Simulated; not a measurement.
# La2Ge4Si2As, a composed functional: a self-consistent calculation at fixed positions

Program: an electronic-structure code (development build), plane waves with its own PAW datasets. The cell is a known structure type with other elements put in, at an estimated volume. It was generated, and needn't be a real material.

## Input

Lengths are in Å, energies in eV and positions fractional. Keys for the starting density, mixing and convergence are left out.

```yaml
crystal:
  lattice:
    - [4.189903, 0.0, 0.0]
    - [2.094951, -10.64473, 0.0]
    - [0.0, 0.0, -4.416466]
  atoms:
    - { symbol: La, position: [0.16537, 0.66926, 0.0] }
    - { symbol: La, position: [0.83463, 0.33074, 0.0] }
    - { symbol: Ge, position: [0.05651, 0.88698, 0.5] }
    - { symbol: Ge, position: [0.94349, 0.11302, 0.5] }
    - { symbol: Ge, position: [0.4433, 0.1134, 0.0] }
    - { symbol: Ge, position: [0.5567, 0.8866, 0.0] }
    - { symbol: Si, position: [0.28647, 0.42706, 0.5] }
    - { symbol: Si, position: [0.71353, 0.57294, 0.5] }
    - { symbol: As, position: [0.0, 0.0, 0.0] }
kpoints:
  mp_grid: { grid: [5, 2, 4], shift: [0.5, 0.0, 0.0] }
magnetization:
  spin_polarized: false
scf:
  occupations: { method: fermi_dirac }
  lower_state_search: "off"
hamiltonian:
  pseudopotentials: { kind: paw }
  xc: { exchange: r2scan, correlation: pbesol }
basis:
  ecutwfc: 500
```

## Result

- Free energy: -35934.9750 eV per cell, -3992.7750 eV per atom (its zero depends on the PAW datasets)
- Energy extrapolated to zero smearing: -35934.9152 eV per cell
- Valence electrons: 101
- k-points at the start of the run: 18
- Spin: not polarised

Electrons near each atom are the smooth valence density's integral over a sphere (radii in Å: La 1.40, Ge 1.40, Si 1.40, As 1.40). The spheres may overlap, only waves up to 11 Å⁻¹ are summed, and the values aren't ionic charges.

| Atom | Electrons |
|---|---|
| La 1 | 8.21 |
| La 2 | 8.21 |
| Ge 3 | 13.11 |
| Ge 4 | 13.11 |
| Ge 5 | 13.23 |
| Ge 6 | 13.23 |
| Si 7 | 3.22 |
| Si 8 | 3.22 |
| As 9 | 14.77 |

Long-wave Fourier components of the smooth valence density, as its integral over the cell times exp(-iG·r), in electrons:

| h k l | d, Å | Re | Im |
|---|---|---|---|
| 0 1 0 | 10.645 | 39.1 | 0.00 |
| 0 2 0 | 5.322 | 15.3 | 0.00 |
| 0 0 1 | 4.417 | 20.7 | 0.00 |
| 1 0 0 | 4.111 | 16.9 | 0.00 |
| 1 1 0 | 4.111 | 16.9 | 0.00 |
| 0 1 1 | 4.079 | 9.52 | 0.00 |
| 0 1 -1 | 4.079 | 9.52 | 0.00 |
| 1 -1 0 | 3.608 | 3.15 | 0.00 |
| 1 2 0 | 3.608 | 3.15 | 0.00 |
| 0 3 0 | 3.548 | -2.00 | 0.00 |
| 0 2 1 | 3.399 | 3.91 | 0.00 |
| 0 2 -1 | 3.399 | 3.91 | 0.00 |
| 1 0 1 | 3.009 | -21.7 | 0.00 |
| 1 0 -1 | 3.009 | -21.7 | 0.00 |

This state isn't known to be the ground state.
